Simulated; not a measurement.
# Cu2O8P8H12, LDA: a self-consistent calculation at fixed positions

Program: an electronic-structure code (development build), plane waves with its own PAW datasets. The cell is a slab in vacuum. It was generated, and needn't be a real material.

## Input

Lengths are in Å, energies in eV and positions fractional. Keys for the starting density, mixing and convergence are left out.

```yaml
crystal:
  lattice:
    - [4.853798, 0.0, 0.0]
    - [1.817092, -6.517031, 0.0]
    - [0.0, 0.0, 28.65521826]
  atoms:
    - { symbol: Cu, position: [0.038302, 0.040478, 0.35983391], spin: 1.0 }
    - { symbol: Cu, position: [0.16213, 0.175685, 0.57732447], spin: 1.0 }
    - { symbol: O, position: [0.428138, 0.188524, 0.41265992] }
    - { symbol: O, position: [0.564629, 0.303726, 0.63327238] }
    - { symbol: O, position: [0.661336, 0.900787, 0.30617793] }
    - { symbol: O, position: [0.775787, 0.032975, 0.52460679] }
    - { symbol: O, position: [0.3904, 0.64745, 0.30160443] }
    - { symbol: O, position: [0.514316, 0.789165, 0.5212441] }
    - { symbol: O, position: [0.689257, 0.435656, 0.41654281] }
    - { symbol: O, position: [0.830169, 0.561934, 0.63618316] }
    - { symbol: P, position: [0.407737, 0.841291, 0.31749543] }
    - { symbol: P, position: [0.535183, 0.96899, 0.53741106] }
    - { symbol: P, position: [0.672987, 0.250089, 0.40071253] }
    - { symbol: P, position: [0.790289, 0.381118, 0.61678598] }
    - { symbol: P, position: [0.068509, 0.803224, 0.41609643] }
    - { symbol: P, position: [0.192336, 0.932056, 0.63462946] }
    - { symbol: P, position: [0.016242, 0.285423, 0.30336374] }
    - { symbol: P, position: [0.144532, 0.416426, 0.52012298] }
    - { symbol: H, position: [0.139782, 0.400447, 0.31325999] }
    - { symbol: H, position: [0.275675, 0.518606, 0.53025794] }
    - { symbol: H, position: [0.936519, 0.701527, 0.40417249] }
    - { symbol: H, position: [0.069327, 0.815201, 0.62515751] }
    - { symbol: H, position: [0.238311, 0.345473, 0.48610703] }
    - { symbol: H, position: [0.354726, 0.476852, 0.70336991] }
    - { symbol: H, position: [0.974513, 0.876344, 0.4522263] }
    - { symbol: H, position: [0.087727, 0.000214, 0.67055649] }
    - { symbol: H, position: [0.291116, 0.729541, 0.42379734] }
    - { symbol: H, position: [0.41049, 0.860349, 0.64228967] }
    - { symbol: H, position: [0.794001, 0.361957, 0.29663009] }
    - { symbol: H, position: [0.917126, 0.489325, 0.51431728] }
kpoints:
  mp_grid: { grid: [4, 3, 1], shift: [0.0, 0.5, 0.0] }
magnetization:
  spin_polarized: true
scf:
  occupations: { method: fermi_dirac, width: 0.0516 }
hamiltonian:
  pseudopotentials: { kind: paw }
  xc: lda
efield:
  axis: 3
  dipole_correction: true
basis:
  ecutwfc: 420
```

## Result

- Free energy: -23520.0342 eV per cell, -784.0011 eV per atom (its zero depends on the PAW datasets)
- Energy extrapolated to zero smearing: -23520.0194 eV per cell
- Valence electrons: 138
- k-points at the start of the run: 7
- Spin: collinear
- Total spin moment of the cell: about -0.3 μB

Electrons near each atom are the smooth valence density's integral over a sphere (radii in Å: Cu 1.40, O 0.95, P 1.39, H 0.66). The spheres may overlap, only waves up to 11 Å⁻¹ are summed, and the values aren't ionic charges. The spin moments are the program's own, from other spheres that don't overlap.

| Atom | Electrons | Spin moment, μB |
|---|---|---|
| Cu 1 | 18.89 | 0.00 |
| Cu 2 | 18.89 | 0.17 |
| O 3 | 5.92 | 0.00 |
| O 4 | 5.89 | 0.00 |
| O 5 | 5.86 | 0.00 |
| O 6 | 5.93 | 0.01 |
| O 7 | 5.89 | 0.00 |
| O 8 | 6.03 | 0.01 |
| O 9 | 5.99 | 0.00 |
| O 10 | 5.91 | 0.01 |
| P 11 | 8.22 | 0.00 |
| P 12 | 9.01 | 0.01 |
| P 13 | 8.76 | 0.00 |
| P 14 | 8.44 | 0.01 |
| P 15 | 6.00 | 0.00 |
| P 16 | 5.97 | 0.00 |
| P 17 | 5.40 | 0.00 |
| P 18 | 6.05 | 0.01 |
| H 19 | 0.97 | 0.00 |
| H 20 | 1.02 | 0.00 |
| H 21 | 1.00 | 0.00 |
| H 22 | 0.97 | 0.00 |
| H 23 | 0.99 | 0.00 |
| H 24 | 0.43 | -0.69 |
| H 25 | 0.93 | 0.00 |
| H 26 | 0.93 | 0.00 |
| H 27 | 1.04 | 0.00 |
| H 28 | 1.06 | 0.00 |
| H 29 | 1.04 | 0.00 |
| H 30 | 1.02 | 0.00 |

Long-wave Fourier components of the smooth valence density, as its integral over the cell times exp(-iG·r), in electrons:

| h k l | d, Å | Re | Im |
|---|---|---|---|
| 0 0 1 | 28.655 | -99.7 | -18.0 |
| 0 0 2 | 14.328 | 20.5 | 7.80 |
| 0 0 3 | 9.552 | 33.3 | 20.5 |
| 0 0 4 | 7.164 | -35.0 | -33.7 |
| 0 1 0 | 6.517 | 24.3 | -20.1 |
| 0 1 1 | 6.355 | -10.8 | 6.24 |
| 0 1 -1 | 6.355 | -26.2 | 30.9 |
| 0 1 2 | 5.932 | -4.23 | 0.57 |
| 0 1 -2 | 5.932 | 14.3 | -24.2 |
| 0 0 5 | 5.731 | 11.8 | 20.0 |
| 0 1 3 | 5.383 | 13.5 | -0.43 |
| 0 1 -3 | 5.383 | 0.90 | -3.93 |
| 0 1 4 | 4.821 | -15.4 | -1.81 |
| 0 1 -4 | 4.821 | -4.87 | 38.8 |

This state isn't known to be the ground state.
